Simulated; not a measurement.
# GaPd, PBE: a self-consistent calculation at fixed positions

Program: an electronic-structure code (development build), plane waves with its own PAW datasets. The cell is a known structure type with other elements put in, then strained and with its atoms displaced. It was generated, and needn't be a real material.

## Input

Lengths are in Å, energies in eV and positions fractional. Keys for the starting density, mixing and convergence are left out.

```yaml
crystal:
  lattice:
    - [2.946991, -0.004164, -0.003596]
    - [-0.004164, 2.959589, 0.005036]
    - [-0.003596, 0.005036, 2.934663]
  atoms:
    - { symbol: Ga, position: [0.053698, 0.071442, 0.99995] }
    - { symbol: Pd, position: [0.483039, 0.48743, 0.49016] }
kpoints:
  mp_grid: { grid: [6, 6, 6], shift: [0.0, 0.5, 0.0] }
magnetization:
  spin_polarized: false
scf:
  occupations: { method: fermi_dirac }
  lower_state_search: "off"
hamiltonian:
  pseudopotentials: { kind: paw }
  xc: pbe
basis:
  ecutwfc: 420
```

## Result

- Free energy: -10756.1136 eV per cell, -5378.0568 eV per atom (its zero depends on the PAW datasets)
- Energy extrapolated to zero smearing: -10756.0974 eV per cell
- Valence electrons: 31
- k-points at the start of the run: 108
- Spin: not polarised

Electrons near each atom are the smooth valence density's integral over a sphere (radii in Å: Ga 1.40, Pd 1.40). The spheres may overlap, only waves up to 11 Å⁻¹ are summed, and the values aren't ionic charges.

| Atom | Electrons |
|---|---|
| Ga 1 | 12.75 |
| Pd 2 | 17.81 |

Long-wave Fourier components of the smooth valence density, as the integral over the cell of the density times exp(-iG·r), in electrons:

| h k l | d, Å | Re | Im |
|---|---|---|---|
| 0 1 0 | 2.960 | -3.39 | -4.87 |
| 1 0 0 | 2.947 | -2.96 | -4.24 |
| 0 0 1 | 2.935 | -2.48 | -0.71 |
| 1 -1 0 | 2.091 | 15.0 | 1.01 |
| 0 1 1 | 2.087 | 14.2 | -1.99 |
| 1 1 0 | 2.085 | 12.7 | -3.59 |
| 1 0 -1 | 2.082 | 14.5 | -2.01 |
| 0 1 -1 | 2.080 | 14.2 | -2.96 |
| 1 0 1 | 2.077 | 14.4 | -1.04 |
| 1 -1 -1 | 1.706 | 0.41 | 0.87 |
| 1 1 1 | 1.700 | -1.13 | -5.65 |
| 1 -1 1 | 1.700 | 0.45 | 0.18 |
| 1 1 -1 | 1.699 | -1.26 | -4.97 |
| 0 2 0 | 1.480 | 7.31 | -3.50 |

This state isn't known to be the ground state.
